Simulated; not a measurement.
# BaHo2NiO5, PBE: a self-consistent calculation at fixed positions

Program: an electronic-structure code (development build), plane waves with its own PAW datasets. The cell is strained, with displaced atoms. It was generated, and needn't be a real material.

## Input

Lengths are in Å, energies in eV and positions fractional. Keys for the starting density, mixing and convergence are left out.

```yaml
crystal:
  lattice:
    - [-0.006198, 5.659512, -0.050903]
    - [3.726631, -0.004052, -0.018976]
    - [1.888811, 2.877877, -5.626839]
  atoms:
    - { symbol: Ba, position: [0.97943, 0.985723, 0.985073] }
    - { symbol: Ho, position: [0.694909, 0.170789, 0.599488] }
    - { symbol: Ho, position: [0.318505, 0.778181, 0.387224] }
    - { symbol: Ni, position: [0.488905, 0.502566, 0.004418] }
    - { symbol: O, position: [0.132045, 0.364098, 0.283594] }
    - { symbol: O, position: [0.606733, 0.36533, 0.295615] }
    - { symbol: O, position: [0.892675, 0.668157, 0.673014] }
    - { symbol: O, position: [0.410052, 0.592525, 0.703366] }
    - { symbol: O, position: [0.510567, 0.018808, 0.028902] }
kpoints:
  mp_grid: { grid: [4, 5, 3], shift: [0.0, 0.5, 0.5] }
magnetization:
  spin_polarized: false
scf:
  occupations: { method: fermi_dirac }
  lower_state_search: "off"
hamiltonian:
  pseudopotentials: { kind: paw }
  xc: pbe
basis:
  ecutwfc: 420
```

## Result

- Free energy: -37268.8477 eV per cell, -4140.9831 eV per atom (its zero depends on the PAW datasets)
- Energy extrapolated to zero smearing: -37268.1812 eV per cell
- Valence electrons: 100
- k-points at the start of the run: 31
- Spin: not polarised

Electrons near each atom are the smooth valence density's integral over a sphere (radii in Å: Ba 1.40, Ho 1.40, Ni 1.38, O 0.95). The spheres may overlap, only waves up to 11 Å⁻¹ are summed, and the values aren't ionic charges.

| Atom | Electrons |
|---|---|
| Ba 1 | 7.43 |
| Ho 2 | 19.17 |
| Ho 3 | 19.36 |
| Ni 4 | 18.34 |
| O 5 | 5.65 |
| O 6 | 5.68 |
| O 7 | 5.66 |
| O 8 | 5.66 |
| O 9 | 5.85 |

Long-wave Fourier components of the smooth valence density, as its integral over the cell times exp(-iG·r), in electrons:

| h k l | d, Å | Re | Im |
|---|---|---|---|
| 0 0 1 | 5.591 | -6.46 | -2.52 |
| 1 0 1 | 5.086 | -25.7 | 1.14 |
| 1 0 0 | 5.013 | -29.1 | 0.50 |
| 0 1 1 | 3.546 | -5.54 | 1.19 |
| 0 1 0 | 3.525 | -8.49 | 1.28 |
| 1 0 2 | 3.139 | 10.5 | 3.44 |
| 1 -1 0 | 3.116 | -11.1 | 6.32 |
| 1 1 1 | 3.109 | -15.1 | -1.51 |
| 1 0 -1 | 3.087 | 10.1 | -4.36 |
| 2 0 1 | 2.829 | 28.8 | 1.09 |
| 0 0 2 | 2.796 | 12.4 | -3.04 |
| 1 1 2 | 2.739 | 32.4 | 7.55 |
| 1 -1 1 | 2.723 | 31.0 | 1.13 |
| 1 -1 -1 | 2.720 | 29.0 | -4.70 |

This state isn't known to be the ground state.
